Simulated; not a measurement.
# Ba2Cl2B2F8Br, PBEsol: a self-consistent calculation at fixed positions

Program: an electronic-structure code (development build), plane waves with its own PAW datasets. The cell is a crystal's, with a point defect. It was generated, and needn't be a real material.

## Input

Lengths are in Å, energies in eV and positions fractional. Keys for the starting density, mixing and convergence are left out.

```yaml
crystal:
  lattice:
    - [5.361012, -0.006986, 0.020214]
    - [-0.012495, 9.708566, -0.027223]
    - [0.018304, -0.013782, 4.942894]
  atoms:
    - { symbol: Ba, position: [0.993013, 0.698907, 0.944487] }
    - { symbol: Ba, position: [0.4888, 0.300731, 0.475243] }
    - { symbol: Cl, position: [0.473536, 0.515026, 0.008206] }
    - { symbol: Cl, position: [0.036933, 0.470365, 0.493122] }
    - { symbol: B, position: [0.520094, 0.863425, 0.4026] }
    - { symbol: B, position: [0.013319, 0.129211, 0.905151] }
    - { symbol: F, position: [0.510629, 0.856554, 0.0766] }
    - { symbol: F, position: [0.996264, 0.143652, 0.594488] }
    - { symbol: F, position: [0.270683, 0.771819, 0.446441] }
    - { symbol: F, position: [0.244529, 0.179186, 0.968727] }
    - { symbol: F, position: [0.713664, 0.792483, 0.455607] }
    - { symbol: F, position: [0.791168, 0.205522, 0.93459] }
    - { symbol: F, position: [0.481625, 0.003827, 0.465279] }
    - { symbol: F, position: [0.952391, 0.008641, 0.002813] }
    - { symbol: Br, position: [0.484813, 0.997843, 0.867381] }
kpoints:
  mp_grid: { grid: [4, 2, 4], shift: [0.5, 0.5, 0.5] }
magnetization:
  spin_polarized: false
scf:
  occupations: { method: cold, width: 0.0102 }
  lower_state_search: "off"
hamiltonian:
  pseudopotentials: { kind: paw }
  xc: pbesol
total_charge: 1
basis:
  ecutwfc: 420
```

## Result

- Free energy: -23309.2041 eV per cell, -1553.9469 eV per atom (its zero depends on the PAW datasets)
- Energy extrapolated to zero smearing: -23309.2041 eV per cell
- Valence electrons: 102
- k-points at the start of the run: 16
- Spin: not polarised

Electrons near each atom are the smooth valence density's integral over a sphere (radii in Å: Ba 1.40, Cl 1.28, B 1.15, F 0.96, Br 1.40). The spheres may overlap, only waves up to 11 Å⁻¹ are summed, and the values aren't ionic charges.

| Atom | Electrons |
|---|---|
| Ba 1 | 7.25 |
| Ba 2 | 7.27 |
| Cl 3 | 6.17 |
| Cl 4 | 6.19 |
| B 5 | 5.31 |
| B 6 | 6.18 |
| F 7 | 6.82 |
| F 8 | 6.74 |
| F 9 | 6.68 |
| F 10 | 6.86 |
| F 11 | 6.88 |
| F 12 | 6.83 |
| F 13 | 6.84 |
| F 14 | 6.89 |
| Br 15 | 6.76 |

Long-wave Fourier components of the smooth valence density, as its integral over the cell times exp(-iG·r), in electrons:

| h k l | d, Å | Re | Im |
|---|---|---|---|
| 0 1 0 | 9.708 | 20.9 | -0.52 |
| 1 0 0 | 5.361 | -5.44 | -1.49 |
| 0 0 1 | 4.943 | 3.37 | 3.46 |
| 0 2 0 | 4.854 | -6.11 | -3.47 |
| 1 -1 0 | 4.698 | -3.82 | 10.0 |
| 1 1 0 | 4.688 | -4.94 | -4.01 |
| 0 1 -1 | 4.415 | -5.58 | -7.79 |
| 0 1 1 | 4.395 | 16.1 | -1.83 |
| 1 0 1 | 3.647 | 3.47 | 12.2 |
| 1 0 -1 | 3.620 | 6.12 | -7.14 |
| 1 -2 0 | 3.603 | -0.80 | 18.0 |
| 1 2 0 | 3.594 | -6.04 | -20.8 |
| 0 2 -1 | 3.473 | -6.73 | -12.5 |
| 0 2 1 | 3.454 | 16.6 | -11.0 |

This state isn't known to be the ground state.
